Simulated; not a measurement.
# C2CdO2S2, r2SCAN: a self-consistent calculation at fixed positions

Program: an electronic-structure code (development build), plane waves with its own PAW datasets. The cell is a known structure type with other elements put in, at an estimated volume. It was generated, and needn't be a real material.

## Input

Lengths are in Å, energies in eV and positions fractional. Keys for the starting density, mixing and convergence are left out.

```yaml
crystal:
  lattice:
    - [0.0, 3.996469, 0.0]
    - [5.377733, -1.998235, 0.0]
    - [0.5855, 0.0, -6.335521]
  atoms:
    - { symbol: C, position: [0.2597, 0.5194, 0.7739] }
    - { symbol: C, position: [0.7403, 0.4806, 0.2261] }
    - { symbol: Cd, position: [0.0, 0.0, 0.0] }
    - { symbol: O, position: [0.358, 0.716, 0.8362] }
    - { symbol: O, position: [0.642, 0.284, 0.1638] }
    - { symbol: S, position: [0.1269, 0.2538, 0.6778] }
    - { symbol: S, position: [0.8731, 0.7462, 0.3222] }
kpoints:
  mp_grid: { grid: [5, 4, 3], shift: [0.0, 0.0, 0.5] }
magnetization:
  spin_polarized: false
scf:
  occupations: { method: fermi_dirac }
  lower_state_search: "off"
hamiltonian:
  pseudopotentials: { kind: paw }
  xc: r2scan
basis:
  ecutwfc: 500
```

## Result

- Free energy: -11714.3994 eV per cell, -1673.4856 eV per atom (its zero depends on the PAW datasets)
- Energy extrapolated to zero smearing: -11714.3337 eV per cell
- Valence electrons: 52
- k-points at the start of the run: 31
- Spin: not polarised

Electrons near each atom are the smooth valence density's integral over a sphere (radii in Å: C 1.06, Cd 1.40, O 0.95, S 1.32). The spheres may overlap, only waves up to 11 Å⁻¹ are summed, and the values aren't ionic charges.

| Atom | Electrons |
|---|---|
| C 1 | 5.12 |
| C 2 | 5.12 |
| Cd 3 | 18.89 |
| O 4 | 6.02 |
| O 5 | 6.02 |
| S 6 | 5.76 |
| S 7 | 5.76 |

Long-wave Fourier components of the smooth valence density, as its integral over the cell times exp(-iG·r), in electrons:

| h k l | d, Å | Re | Im |
|---|---|---|---|
| 0 0 1 | 6.335 | 20.4 | 0.00 |
| 0 1 0 | 5.355 | 8.39 | 0.00 |
| 0 1 1 | 4.289 | 12.3 | 0.00 |
| 0 1 -1 | 3.916 | 16.3 | 0.00 |
| 1 0 0 | 3.744 | 13.5 | 0.00 |
| 1 -1 0 | 3.744 | 13.5 | 0.00 |
| 1 -1 -1 | 3.270 | 24.1 | 0.00 |
| 1 0 1 | 3.270 | 24.1 | 0.00 |
| 1 0 -1 | 3.179 | -4.89 | 0.00 |
| 1 -1 1 | 3.179 | -4.89 | 0.00 |
| 0 0 2 | 3.168 | 1.83 | 0.00 |
| 0 1 2 | 2.844 | 6.65 | 0.00 |
| 0 2 0 | 2.678 | 4.40 | 0.00 |
| 1 -2 0 | 2.662 | 17.1 | 0.00 |

This state isn't known to be the ground state.
